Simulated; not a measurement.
# Al2Pt4Hg, r2SCAN: a self-consistent calculation at fixed positions

Program: an electronic-structure code (development build), plane waves with its own PAW datasets. The cell is a known structure type with other elements put in, at an estimated volume. It was generated, and needn't be a real material.

## Input

Lengths are in Å, energies in eV and positions fractional. Keys for the starting density, mixing and convergence are left out.

```yaml
crystal:
  lattice:
    - [0.0, 5.146698, 0.0]
    - [5.146698, 0.0, 0.0]
    - [2.573349, 2.573349, -5.190415]
  atoms:
    - { symbol: Al, position: [0.75, 0.25, 0.5] }
    - { symbol: Pt, position: [0.375, 0.375, 0.75] }
    - { symbol: Pt, position: [0.625, 0.125, 0.25] }
    - { symbol: Pt, position: [0.875, 0.875, 0.75] }
    - { symbol: Pt, position: [0.125, 0.625, 0.25] }
    - { symbol: Hg, position: [0.0, 0.0, 0.0] }
    - { symbol: Al, position: [0.5, 0.5, 0.0] }
kpoints:
  mp_grid: { grid: [4, 4, 4], shift: [0.0, 0.0, 0.0] }
magnetization:
  spin_polarized: false
scf:
  occupations: { method: fermi_dirac }
  lower_state_search: "off"
hamiltonian:
  pseudopotentials: { kind: paw }
  xc: r2scan
basis:
  ecutwfc: 500
```

## Result

- Free energy: -65048.1895 eV per cell, -9292.5985 eV per atom (its zero depends on the PAW datasets)
- Energy extrapolated to zero smearing: -65048.1473 eV per cell
- Valence electrons: 98
- k-points at the start of the run: 14
- Spin: not polarised

Electrons near each atom are the smooth valence density's integral over a sphere (radii in Å: Al 1.40, Pt 1.40, Hg 1.40). The spheres may overlap, only waves up to 11 Å⁻¹ are summed, and the values aren't ionic charges.

| Atom | Electrons |
|---|---|
| Al 1 | 3.35 |
| Pt 2 | 17.43 |
| Pt 3 | 17.43 |
| Pt 4 | 17.43 |
| Pt 5 | 17.43 |
| Hg 6 | 19.92 |
| Al 7 | 3.36 |

Long-wave Fourier components of the smooth valence density, as its integral over the cell times exp(-iG·r), in electrons:

| h k l | d, Å | Re | Im |
|---|---|---|---|
| 0 0 1 | 5.190 | 16.8 | 0.00 |
| 0 1 0 | 4.611 | 14.5 | -1.60 |
| 0 1 1 | 4.611 | 14.5 | 1.60 |
| 1 0 0 | 4.611 | 14.5 | 1.60 |
| 1 0 1 | 4.611 | 14.5 | -1.60 |
| 1 1 1 | 3.639 | 14.2 | 0.00 |
| 1 -1 0 | 3.639 | 14.2 | 0.00 |
| 1 1 0 | 2.980 | 13.4 | 43.4 |
| 1 1 2 | 2.980 | 13.4 | -43.4 |
| 1 -1 1 | 2.980 | 13.4 | 43.4 |
| 1 -1 -1 | 2.980 | 13.4 | -43.4 |
| 0 1 2 | 2.872 | 11.6 | -0.23 |
| 0 1 -1 | 2.872 | 11.6 | 0.23 |
| 1 0 2 | 2.872 | 11.6 | 0.23 |

This state isn't known to be the ground state.
